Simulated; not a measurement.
# Li4Co2Sn2S8, PBE: a self-consistent calculation at fixed positions

Program: an electronic-structure code (development build), plane waves with its own PAW datasets. The cell is a slab in vacuum. It was generated, and needn't be a real material.

## Input

Lengths are in Å, energies in eV and positions fractional. Keys for the starting density, mixing and convergence are left out.

```yaml
crystal:
  lattice:
    - [7.956982, 0.0, 0.0]
    - [0.061735, -6.858958, 0.0]
    - [0.0, 0.0, 14.518834]
  atoms:
    - { symbol: Li, position: [0.42678, 0.169015, 0.192117], spin: 0.0 }
    - { symbol: Li, position: [0.936467, 0.85557, 0.412875], spin: 0.0 }
    - { symbol: Li, position: [0.196224, 0.667139, 0.196959], spin: 0.0 }
    - { symbol: Li, position: [0.685053, 0.349913, 0.419048], spin: 0.0 }
    - { symbol: Co, position: [0.1918, 0.335904, 0.418978], spin: 3.0 }
    - { symbol: Co, position: [0.700682, 0.671709, 0.192362], spin: -3.0 }
    - { symbol: Sn, position: [0.946301, 0.178308, 0.197304], spin: 0.0 }
    - { symbol: Sn, position: [0.434218, 0.841428, 0.418005], spin: 0.0 }
    - { symbol: S, position: [0.181801, 0.33171, 0.254043], spin: 0.0 }
    - { symbol: S, position: [0.697989, 0.667549, 0.030997], spin: 0.0 }
    - { symbol: S, position: [0.954903, 0.188723, 0.028585], spin: 0.0 }
    - { symbol: S, position: [0.453501, 0.8385, 0.24892], spin: 0.0 }
    - { symbol: S, position: [0.942657, 0.838844, 0.245258], spin: 0.0 }
    - { symbol: S, position: [0.45071, 0.16395, 0.027376], spin: 0.0 }
    - { symbol: S, position: [0.691672, 0.354215, 0.250229], spin: 0.0 }
    - { symbol: S, position: [0.207705, 0.661825, 0.027458], spin: 0.0 }
kpoints:
  mp_grid: { grid: [3, 3, 1], shift: [0.0, 0.5, 0.0] }
magnetization:
  spin_polarized: true
scf:
  occupations: { method: fermi_dirac }
hamiltonian:
  pseudopotentials: { kind: paw }
  xc: pbe
basis:
  ecutwfc: 420
```

## Result

- Free energy: -30331.3111 eV per cell, -1895.7069 eV per atom (its zero depends on the PAW datasets)
- Energy extrapolated to zero smearing: -30331.1467 eV per cell
- Valence electrons: 122
- k-points at the start of the run: 5
- Spin: collinear
- Total spin moment of the cell: about 3.3 μB

Electrons near each atom are the smooth valence density's integral over a sphere (radii in Å: Li 1.40, Co 1.39, Sn 1.40, S 1.32). The spheres may overlap, only waves up to 11 Å⁻¹ are summed, and the values aren't ionic charges. The spin moments are the program's own, from other spheres that don't overlap.

| Atom | Electrons | Spin moment, μB |
|---|---|---|
| Li 1 | 2.83 | -0.01 |
| Li 2 | 2.33 | 0.01 |
| Li 3 | 2.81 | -0.01 |
| Li 4 | 2.32 | 0.01 |
| Co 5 | 15.84 | 2.16 |
| Co 6 | 16.29 | -2.29 |
| Sn 7 | 12.37 | 0.00 |
| Sn 8 | 12.06 | 0.09 |
| S 9 | 5.41 | 0.07 |
| S 10 | 4.90 | -0.53 |
| S 11 | 5.00 | 0.33 |
| S 12 | 5.31 | -0.04 |
| S 13 | 5.36 | -0.06 |
| S 14 | 4.82 | 0.96 |
| S 15 | 5.34 | -0.06 |
| S 16 | 4.81 | 1.00 |

Long-wave Fourier components of the smooth valence density, as its integral over the cell times exp(-iG·r), in electrons:

| h k l | d, Å | Re | Im |
|---|---|---|---|
| 0 0 1 | 14.519 | 4.29 | -78.9 |
| 1 0 0 | 7.957 | 0.83 | -0.88 |
| 0 0 2 | 7.259 | -10.1 | -0.06 |
| 1 0 1 | 6.978 | 12.3 | 16.8 |
| 1 0 -1 | 6.978 | -1.90 | 23.1 |
| 0 1 0 | 6.859 | -4.39 | -0.52 |
| 0 1 1 | 6.202 | 1.29 | 7.20 |
| 0 1 -1 | 6.202 | -1.45 | 1.21 |
| 1 0 2 | 5.363 | 17.1 | -26.2 |
| 1 0 -2 | 5.363 | -30.0 | -14.5 |
| 1 1 0 | 5.218 | -17.9 | -23.9 |
| 1 -1 0 | 5.172 | 14.3 | 22.0 |
| 0 1 2 | 4.986 | 6.22 | -4.28 |
| 0 1 -2 | 4.986 | -5.63 | -5.06 |

This state isn't known to be the ground state.
